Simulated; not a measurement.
# Nb4Cr8, PBE: a self-consistent calculation at fixed positions

Program: an electronic-structure code (development build), plane waves with its own PAW datasets. The cell is disordered. It was generated, and needn't be a real material.

## Input

Lengths are in Å, energies in eV and positions fractional. Keys for the starting density, mixing and convergence are left out.

```yaml
crystal:
  lattice:
    - [4.662917, 0.377564, -0.032292]
    - [-0.090046, 6.498544, -0.269765]
    - [-0.59848, 0.233864, 5.938465]
  atoms:
    - { symbol: Nb, position: [0.486736, 0.986851, 0.370009] }
    - { symbol: Nb, position: [0.229788, 0.622387, 0.766591] }
    - { symbol: Nb, position: [0.461399, 0.208855, 0.000506] }
    - { symbol: Nb, position: [0.708569, 0.336304, 0.519278] }
    - { symbol: Cr, position: [0.011125, 0.941374, 0.504624] }
    - { symbol: Cr, position: [0.827258, 0.466906, 0.946355] }
    - { symbol: Cr, position: [0.228847, 0.252945, 0.608592] }
    - { symbol: Cr, position: [0.703029, 0.705124, 0.636034] }
    - { symbol: Cr, position: [0.929865, 0.05357, 0.873772] }
    - { symbol: Cr, position: [0.620879, 0.809526, 0.008825] }
    - { symbol: Cr, position: [0.031675, 0.217986, 0.22629] }
    - { symbol: Cr, position: [0.123801, 0.774965, 0.143621] }
kpoints:
  mp_grid: { grid: [4, 3, 3], shift: [0.0, 0.0, 0.0] }
magnetization:
  spin_polarized: false
scf:
  occupations: { method: fermi_dirac }
  lower_state_search: "off"
hamiltonian:
  pseudopotentials: { kind: paw }
  xc: pbe
basis:
  ecutwfc: 420
```

## Result

- Free energy: -45220.3506 eV per cell, -3768.3625 eV per atom (its zero depends on the PAW datasets)
- Energy extrapolated to zero smearing: -45220.0834 eV per cell
- Valence electrons: 164
- k-points at the start of the run: 19
- Spin: not polarised

Electrons near each atom are the smooth valence density's integral over a sphere (radii in Å: Nb 1.40, Cr 1.40). The spheres may overlap, only waves up to 11 Å⁻¹ are summed, and the values aren't ionic charges.

| Atom | Electrons |
|---|---|
| Nb 1 | 11.96 |
| Nb 2 | 11.67 |
| Nb 3 | 11.71 |
| Nb 4 | 11.71 |
| Cr 5 | 14.10 |
| Cr 6 | 13.84 |
| Cr 7 | 14.14 |
| Cr 8 | 14.02 |
| Cr 9 | 13.87 |
| Cr 10 | 13.91 |
| Cr 11 | 13.97 |
| Cr 12 | 13.63 |

Long-wave Fourier components of the smooth valence density, as its integral over the cell times exp(-iG·r), in electrons:

| h k l | d, Å | Re | Im |
|---|---|---|---|
| 0 1 0 | 6.490 | 17.1 | -2.48 |
| 0 0 1 | 5.941 | 6.03 | 12.0 |
| 1 0 0 | 4.643 | 16.8 | 8.24 |
| 0 1 1 | 4.396 | -10.1 | -8.58 |
| 0 1 -1 | 4.369 | -1.35 | 24.0 |
| 1 1 0 | 3.902 | -2.04 | -11.7 |
| 1 0 -1 | 3.857 | 8.38 | 7.84 |
| 1 -1 0 | 3.661 | 12.8 | -1.57 |
| 1 0 1 | 3.487 | -8.00 | 4.71 |
| 1 1 -1 | 3.394 | 3.79 | 2.52 |
| 0 2 0 | 3.245 | -22.2 | 2.04 |
| 1 -1 -1 | 3.243 | -9.79 | -11.8 |
| 1 1 1 | 3.143 | -5.67 | -0.29 |
| 1 -1 1 | 3.004 | -17.3 | 20.0 |

This state isn't known to be the ground state.
